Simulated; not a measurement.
# Se6Tl6B2, PBE: a self-consistent calculation at fixed positions

Program: an electronic-structure code (development build), plane waves with its own PAW datasets. The cell matches entry 1511327 of the Crystallography Open Database, at 0.990 times its volume per atom.

## Input

Lengths are in Å, energies in eV and positions fractional. Keys for the starting density, mixing and convergence are left out.

```yaml
crystal:
  lattice:
    - [5.528817, 0.0, 0.0]
    - [0.0, 10.065895, 0.0]
    - [-0.902073, 0.0, 6.769706]
  atoms:
    - { symbol: Se, position: [0.6911, 0.25, 0.4512] }
    - { symbol: Se, position: [0.3089, 0.75, 0.5488] }
    - { symbol: Se, position: [0.2496, 0.0821, 0.1689] }
    - { symbol: Se, position: [0.7504, 0.5821, 0.8311] }
    - { symbol: Se, position: [0.7504, 0.9179, 0.8311] }
    - { symbol: Se, position: [0.2496, 0.4179, 0.1689] }
    - { symbol: Tl, position: [0.7322, 0.5582, 0.3327] }
    - { symbol: Tl, position: [0.2678, 0.0582, 0.6673] }
    - { symbol: Tl, position: [0.2678, 0.4418, 0.6673] }
    - { symbol: Tl, position: [0.7322, 0.9418, 0.3327] }
    - { symbol: Tl, position: [0.8088, 0.25, 0.981] }
    - { symbol: Tl, position: [0.1912, 0.75, 0.019] }
    - { symbol: B, position: [0.399, 0.25, 0.254] }
    - { symbol: B, position: [0.601, 0.75, 0.746] }
kpoints:
  mp_grid: { grid: [4, 2, 3], shift: [0.5, 0.5, 0.0] }
magnetization:
  spin_polarized: false
scf:
  occupations: { method: fermi_dirac }
  lower_state_search: "off"
hamiltonian:
  pseudopotentials: { kind: paw }
  xc: pbe
basis:
  ecutwfc: 420
```

## Result

- Free energy: -101795.4503 eV per cell, -7271.1036 eV per atom (its zero depends on the PAW datasets)
- Energy extrapolated to zero smearing: -101795.4498 eV per cell
- Valence electrons: 180
- k-points at the start of the run: 6
- Spin: not polarised

Electrons near each atom are the smooth valence density's integral over a sphere (radii in Å: Se 1.40, Tl 1.40, B 1.15). The spheres may overlap, only waves up to 11 Å⁻¹ are summed, and the values aren't ionic charges.

| Atom | Electrons |
|---|---|
| Se 1 | 15.10 |
| Se 2 | 15.10 |
| Se 3 | 15.15 |
| Se 4 | 15.15 |
| Se 5 | 15.15 |
| Se 6 | 15.15 |
| Tl 7 | 11.16 |
| Tl 8 | 11.16 |
| Tl 9 | 11.16 |
| Tl 10 | 11.16 |
| Tl 11 | 11.16 |
| Tl 12 | 11.16 |
| B 13 | 3.06 |
| B 14 | 3.06 |

Long-wave Fourier components of the smooth valence density, as the integral over the cell of the density times exp(-iG·r), in electrons:

| h k l | d, Å | Re | Im |
|---|---|---|---|
| 0 0 1 | 6.770 | 0.47 | 0.00 |
| 0 1 1 | 5.617 | -22.1 | 0.00 |
| 0 1 -1 | 5.617 | 22.1 | 0.00 |
| 1 0 0 | 5.480 | -10.9 | 0.00 |
| 0 2 0 | 5.033 | 6.22 | 0.00 |
| 1 1 0 | 4.813 | 0.32 | 0.00 |
| 1 -1 0 | 4.813 | -0.32 | 0.00 |
| 1 0 -1 | 4.565 | 29.0 | 0.00 |
| 1 1 -1 | 4.157 | -17.5 | 0.00 |
| 1 -1 -1 | 4.157 | 17.5 | 0.00 |
| 0 2 1 | 4.039 | 6.43 | 0.00 |
| 0 2 -1 | 4.039 | 6.43 | 0.00 |
| 1 0 1 | 4.008 | 6.19 | 0.00 |
| 1 1 1 | 3.724 | -7.43 | 0.00 |

This state isn't known to be the ground state.
